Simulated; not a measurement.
# KMn2C2, PBE: a self-consistent calculation at fixed positions

Program: an electronic-structure code (development build), plane waves with its own PAW datasets. The cell is a known structure type with other elements put in, then strained and with its atoms displaced. It was generated, and needn't be a real material.

## Input

Lengths are in Å, energies in eV and positions fractional. Keys for the starting density, mixing and convergence are left out.

```yaml
crystal:
  lattice:
    - [-0.022377, 3.690708, -0.07758]
    - [3.792845, -0.022377, 0.005856]
    - [1.875077, 1.968719, -6.43081]
  atoms:
    - { symbol: K, position: [0.946573, 0.027905, 0.017216] }
    - { symbol: Mn, position: [0.788532, 0.207379, 0.503273] }
    - { symbol: Mn, position: [0.268555, 0.77073, 0.511558] }
    - { symbol: C, position: [0.292319, 0.329647, 0.328937] }
    - { symbol: C, position: [0.676417, 0.640222, 0.700303] }
kpoints:
  mp_grid: { grid: [5, 5, 3], shift: [0.0, 0.5, 0.5] }
magnetization:
  spin_polarized: false
scf:
  occupations: { method: fermi_dirac }
  lower_state_search: "off"
hamiltonian:
  pseudopotentials: { kind: paw }
  xc: pbe
basis:
  ecutwfc: 420
```

## Result

- Free energy: -9832.6993 eV per cell, -1966.5399 eV per atom (its zero depends on the PAW datasets)
- Energy extrapolated to zero smearing: -9832.5659 eV per cell
- Valence electrons: 47
- k-points at the start of the run: 38
- Spin: not polarised

Electrons near each atom are the smooth valence density's integral over a sphere (radii in Å: K 1.40, Mn 1.40, C 1.06). The spheres may overlap, only waves up to 11 Å⁻¹ are summed, and the values aren't ionic charges.

| Atom | Electrons |
|---|---|
| K 1 | 7.83 |
| Mn 2 | 14.79 |
| Mn 3 | 14.57 |
| C 4 | 3.56 |
| C 5 | 3.41 |

Long-wave Fourier components of the smooth valence density, as its integral over the cell times exp(-iG·r), in electrons:

| h k l | d, Å | Re | Im |
|---|---|---|---|
| 0 0 1 | 6.391 | -22.5 | 0.71 |
| 0 1 0 | 3.639 | 7.21 | -1.02 |
| 0 1 1 | 3.633 | -2.59 | -1.77 |
| 1 0 1 | 3.584 | 0.83 | 1.49 |
| 1 0 0 | 3.505 | 4.91 | 1.44 |
| 0 0 2 | 3.195 | 23.1 | -2.46 |
| 1 0 2 | 2.848 | 9.00 | 0.18 |
| 0 1 -1 | 2.837 | 5.47 | 0.08 |
| 0 1 2 | 2.829 | 13.7 | -2.31 |
| 1 0 -1 | 2.732 | 6.39 | 2.99 |
| 1 -1 0 | 2.660 | -10.1 | 6.79 |
| 1 1 1 | 2.628 | -10.2 | 3.59 |
| 1 -1 1 | 2.484 | 20.1 | -3.49 |
| 1 1 2 | 2.455 | 20.7 | -3.86 |

This state isn't known to be the ground state.
